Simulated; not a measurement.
# SRb2Cl6, PBE: a self-consistent calculation at fixed positions

Program: an electronic-structure code (development build), plane waves with its own PAW datasets. The cell is disordered. It was generated, and needn't be a real material.

## Input

Lengths are in Å, energies in eV and positions fractional. Keys for the starting density, mixing and convergence are left out.

```yaml
crystal:
  lattice:
    - [6.064693, -0.255774, 0.115364]
    - [-0.206098, 6.752534, 0.173824]
    - [0.536297, -0.322412, 6.426277]
  atoms:
    - { symbol: S, position: [0.422471, 0.144834, 0.219701] }
    - { symbol: Rb, position: [0.810407, 0.367973, 0.884212] }
    - { symbol: Rb, position: [0.283153, 0.990656, 0.704246] }
    - { symbol: Cl, position: [0.391523, 0.489437, 0.63194] }
    - { symbol: Cl, position: [0.601636, 0.647075, 0.283714] }
    - { symbol: Cl, position: [0.065609, 0.584714, 0.45452] }
    - { symbol: Cl, position: [0.759504, 0.785078, 0.622105] }
    - { symbol: Cl, position: [0.807424, 0.097872, 0.391006] }
    - { symbol: Cl, position: [0.185528, 0.680185, 0.090865] }
kpoints:
  mp_grid: { grid: [3, 3, 3], shift: [0.0, 0.0, 0.0] }
magnetization:
  spin_polarized: false
scf:
  occupations: { method: fermi_dirac }
  lower_state_search: "off"
hamiltonian:
  pseudopotentials: { kind: paw }
  xc: pbe
basis:
  ecutwfc: 420
```

## Result

- Free energy: -13914.3833 eV per cell, -1546.0426 eV per atom (its zero depends on the PAW datasets)
- Energy extrapolated to zero smearing: -13914.1454 eV per cell
- Valence electrons: 66
- k-points at the start of the run: 14
- Spin: not polarised

Electrons near each atom are the smooth valence density's integral over a sphere (radii in Å: S 1.32, Rb 1.40, Cl 1.28). The spheres may overlap, only waves up to 11 Å⁻¹ are summed, and the values aren't ionic charges.

| Atom | Electrons |
|---|---|
| S 1 | 4.84 |
| Rb 2 | 7.45 |
| Rb 3 | 7.45 |
| Cl 4 | 6.07 |
| Cl 5 | 6.04 |
| Cl 6 | 6.03 |
| Cl 7 | 6.09 |
| Cl 8 | 6.02 |
| Cl 9 | 6.04 |

Long-wave Fourier components of the smooth valence density, as its integral over the cell times exp(-iG·r), in electrons:

| h k l | d, Å | Re | Im |
|---|---|---|---|
| 0 1 0 | 6.739 | -5.84 | 6.56 |
| 0 0 1 | 6.420 | -10.7 | 0.70 |
| 1 0 0 | 6.024 | -2.47 | 0.80 |
| 0 1 -1 | 4.694 | -3.57 | -4.84 |
| 1 -1 0 | 4.655 | -5.42 | -2.42 |
| 1 0 1 | 4.636 | 2.36 | -0.71 |
| 0 1 1 | 4.604 | -0.37 | -4.11 |
| 1 1 0 | 4.343 | 1.52 | 0.87 |
| 1 0 -1 | 4.184 | -1.33 | -3.70 |
| 1 -1 1 | 3.946 | -4.63 | -4.15 |
| 1 1 1 | 3.704 | 10.5 | -6.12 |
| 1 -1 -1 | 3.613 | -12.5 | -7.39 |
| 1 1 -1 | 3.499 | -1.91 | -5.79 |
| 0 2 0 | 3.369 | 3.47 | -9.34 |

This state isn't known to be the ground state.
